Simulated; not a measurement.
# BP, PBE: a self-consistent calculation at fixed positions

Program: an electronic-structure code (development build), plane waves with its own PAW datasets. The cell matches entry 1541726 of the Crystallography Open Database, at 1.006 times its volume per atom.

## Input

Lengths are in Å, energies in eV and positions fractional. Keys for the starting density, mixing and convergence are left out.

```yaml
crystal:
  lattice:
    - [0.0, 2.279898, 2.279898]
    - [2.279898, 0.0, 2.279898]
    - [2.279898, 2.279898, 0.0]
  atoms:
    - { symbol: B, position: [0.0, 0.0, 0.0] }
    - { symbol: P, position: [0.25, 0.25, 0.25] }
kpoints:
  mp_grid: { grid: [7, 7, 7], shift: [0.0, 0.0, 0.0] }
magnetization:
  spin_polarized: false
scf:
  occupations: { method: fermi_dirac }
  lower_state_search: "off"
hamiltonian:
  pseudopotentials: { kind: paw }
  xc: pbe
basis:
  ecutwfc: 420
```

## Result

- Free energy: -912.4407 eV per cell, -456.2204 eV per atom (its zero depends on the PAW datasets)
- Energy extrapolated to zero smearing: -912.4407 eV per cell
- Valence electrons: 8
- k-points at the start of the run: 20
- Spin: not polarised

Electrons near each atom are the smooth valence density's integral over a sphere (radii in Å: B 1.15, P 1.39). The spheres may overlap, only waves up to 11 Å⁻¹ are summed, and the values aren't ionic charges.

| Atom | Electrons |
|---|---|
| B 1 | 3.26 |
| P 2 | 5.17 |

Long-wave Fourier components of the smooth valence density, as its integral over the cell times exp(-iG·r), in electrons:

| h k l | d, Å | Re | Im |
|---|---|---|---|
| 0 0 1 | 2.633 | 1.19 | -1.29 |
| 0 1 0 | 2.633 | 1.19 | -1.29 |
| 1 0 0 | 2.633 | 1.19 | -1.29 |
| 1 1 1 | 2.633 | 1.19 | 1.29 |
| 0 1 1 | 2.280 | 0.04 | 0.00 |
| 1 0 1 | 2.280 | 0.04 | 0.00 |
| 1 1 0 | 2.280 | 0.04 | 0.00 |
| 0 1 -1 | 1.612 | 0.02 | 0.00 |
| 1 0 -1 | 1.612 | 0.02 | 0.00 |
| 1 1 2 | 1.612 | 0.02 | 0.00 |
| 1 -1 0 | 1.612 | 0.02 | 0.00 |
| 1 2 1 | 1.612 | 0.02 | 0.00 |
| 2 1 1 | 1.612 | 0.02 | 0.00 |
| 0 1 2 | 1.375 | -0.09 | -0.27 |

This state isn't known to be the ground state.
